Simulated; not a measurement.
# Sn4Pd4Sm4, PBE: a self-consistent calculation at fixed positions

Program: an electronic-structure code (development build), plane waves with its own PAW datasets. The cell is strained, with displaced atoms. It was generated, and needn't be a real material.

## Input

Lengths are in Å, energies in eV and positions fractional. Keys for the starting density, mixing and convergence are left out.

```yaml
crystal:
  lattice:
    - [7.350002, 0.119493, 0.176748]
    - [0.075627, 4.588529, -0.056573]
    - [0.191708, -0.096952, 8.167002]
  atoms:
    - { symbol: Sn, position: [0.301693, 0.242809, 0.408825] }
    - { symbol: Sn, position: [0.202865, 0.755744, 0.910052] }
    - { symbol: Sn, position: [0.800404, 0.250127, 0.090598] }
    - { symbol: Sn, position: [0.700737, 0.748969, 0.587978] }
    - { symbol: Pd, position: [0.196469, 0.256116, 0.087269] }
    - { symbol: Pd, position: [0.303593, 0.742725, 0.594833] }
    - { symbol: Pd, position: [0.69758, 0.246863, 0.407031] }
    - { symbol: Pd, position: [0.801113, 0.754521, 0.910065] }
    - { symbol: Sm, position: [0.995041, 0.241263, 0.700534] }
    - { symbol: Sm, position: [0.497057, 0.754638, 0.199922] }
    - { symbol: Sm, position: [0.501394, 0.252298, 0.801249] }
    - { symbol: Sm, position: [0.998843, 0.73812, 0.301657] }
kpoints:
  mp_grid: { grid: [3, 4, 3], shift: [0.0, 0.0, 0.0] }
magnetization:
  spin_polarized: false
scf:
  occupations: { method: fermi_dirac }
  lower_state_search: "off"
hamiltonian:
  pseudopotentials: { kind: paw }
  xc: pbe
basis:
  ecutwfc: 420
```

## Result

- Free energy: -84958.6628 eV per cell, -7079.8886 eV per atom (its zero depends on the PAW datasets)
- Energy extrapolated to zero smearing: -84957.0708 eV per cell
- Valence electrons: 192
- k-points at the start of the run: 19
- Spin: not polarised

Electrons near each atom are the smooth valence density's integral over a sphere (radii in Å: Sn 1.40, Pd 1.40, Sm 1.40). The spheres may overlap, only waves up to 11 Å⁻¹ are summed, and the values aren't ionic charges.

| Atom | Electrons |
|---|---|
| Sn 1 | 12.40 |
| Sn 2 | 12.41 |
| Sn 3 | 12.41 |
| Sn 4 | 12.41 |
| Pd 5 | 17.34 |
| Pd 6 | 17.33 |
| Pd 7 | 17.34 |
| Pd 8 | 17.33 |
| Sm 9 | 13.67 |
| Sm 10 | 13.69 |
| Sm 11 | 13.68 |
| Sm 12 | 13.68 |

Long-wave Fourier components of the smooth valence density, as the integral over the cell of the density times exp(-iG·r), in electrons:

| h k l | d, Å | Re | Im |
|---|---|---|---|
| 0 0 1 | 8.158 | 0.56 | 0.17 |
| 1 0 0 | 7.341 | -0.41 | 0.51 |
| 1 0 1 | 5.592 | 13.4 | -0.70 |
| 1 0 -1 | 5.331 | 12.7 | -0.57 |
| 0 1 0 | 4.586 | 0.21 | -0.02 |
| 0 0 2 | 4.079 | 5.01 | 0.60 |
| 0 1 -1 | 4.041 | 10.8 | -1.14 |
| 0 1 1 | 3.955 | -10.3 | 0.45 |
| 1 1 0 | 3.949 | 0.23 | 0.55 |
| 1 -1 0 | 3.832 | -0.91 | 1.24 |
| 2 0 0 | 3.670 | -32.2 | 1.40 |
| 1 0 2 | 3.641 | -12.9 | -0.28 |
| 1 1 1 | 3.560 | -11.5 | 2.08 |
| 1 1 -1 | 3.549 | -11.8 | -2.68 |

This state isn't known to be the ground state. Spin polarisation was switched off, and a magnetic state may lie much lower.
